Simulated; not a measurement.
# TlH3, HSE06: a self-consistent calculation at fixed positions

Program: an electronic-structure code (development build), plane waves with its own PAW datasets. The cell is a known structure type with other elements put in, at an estimated volume. It was generated, and needn't be a real material.

## Input

Lengths are in Å, energies in eV and positions fractional. Keys for the starting density, mixing and convergence are left out.

```yaml
crystal:
  lattice:
    - [3.716319, 0.0, 0.0]
    - [0.0, 3.716319, 0.0]
    - [0.0, 0.0, 3.716319]
  atoms:
    - { symbol: Tl, position: [0.0, 0.0, 0.0] }
    - { symbol: H, position: [0.0, 0.5, 0.5] }
    - { symbol: H, position: [0.5, 0.0, 0.5] }
    - { symbol: H, position: [0.5, 0.5, 0.0] }
kpoints:
  mp_grid: { grid: [3, 3, 3], shift: [0, 0, 0] }
magnetization:
  spin_polarized: false
scf:
  occupations: { method: gaussian, width: 0.0217 }
hamiltonian:
  pseudopotentials: { kind: paw }
  xc: hse06
basis:
  ecutwfc: 420
```

## Result

The hybrid ran on the mesh above. Its free energy and density were then corrected to a 5×5×5 mesh, by adding the change that a PBE run showed between the two meshes.

- Free energy: -11490.4519 eV per cell, -2872.6130 eV per atom (its zero depends on the PAW datasets)
- Valence electrons: 16
- k-points at the start of the run: 4
- Spin: not polarised

Electrons near each atom are the smooth valence density's integral over a sphere (radii in Å: Tl 1.40, H 0.66). The spheres may overlap, only waves up to 11 Å⁻¹ are summed, and the values aren't ionic charges.

| Atom | Electrons |
|---|---|
| Tl 1 | 11.11 |
| H 2 | 0.47 |
| H 3 | 0.47 |
| H 4 | 0.47 |

Long-wave Fourier components of the smooth valence density, as its integral over the cell times exp(-iG·r), in electrons:

| h k l | d, Å | Re | Im |
|---|---|---|---|
| 0 0 1 | 3.716 | 7.58 | 0.00 |
| 0 1 0 | 3.716 | 7.58 | 0.00 |
| 1 0 0 | 3.716 | 7.58 | 0.00 |
| 0 1 1 | 2.628 | 5.41 | 0.00 |
| 0 1 -1 | 2.628 | 5.41 | 0.00 |
| 1 0 1 | 2.628 | 5.41 | 0.00 |
| 1 0 -1 | 2.628 | 5.41 | 0.00 |
| 1 1 0 | 2.628 | 5.41 | 0.00 |
| 1 -1 0 | 2.628 | 5.41 | 0.00 |
| 1 1 1 | 2.146 | 5.57 | 0.00 |
| 1 1 -1 | 2.146 | 5.57 | 0.00 |
| 1 -1 1 | 2.146 | 5.57 | 0.00 |
| 1 -1 -1 | 2.146 | 5.57 | 0.00 |
| 0 0 2 | 1.858 | 4.20 | 0.00 |

This state isn't known to be the ground state.
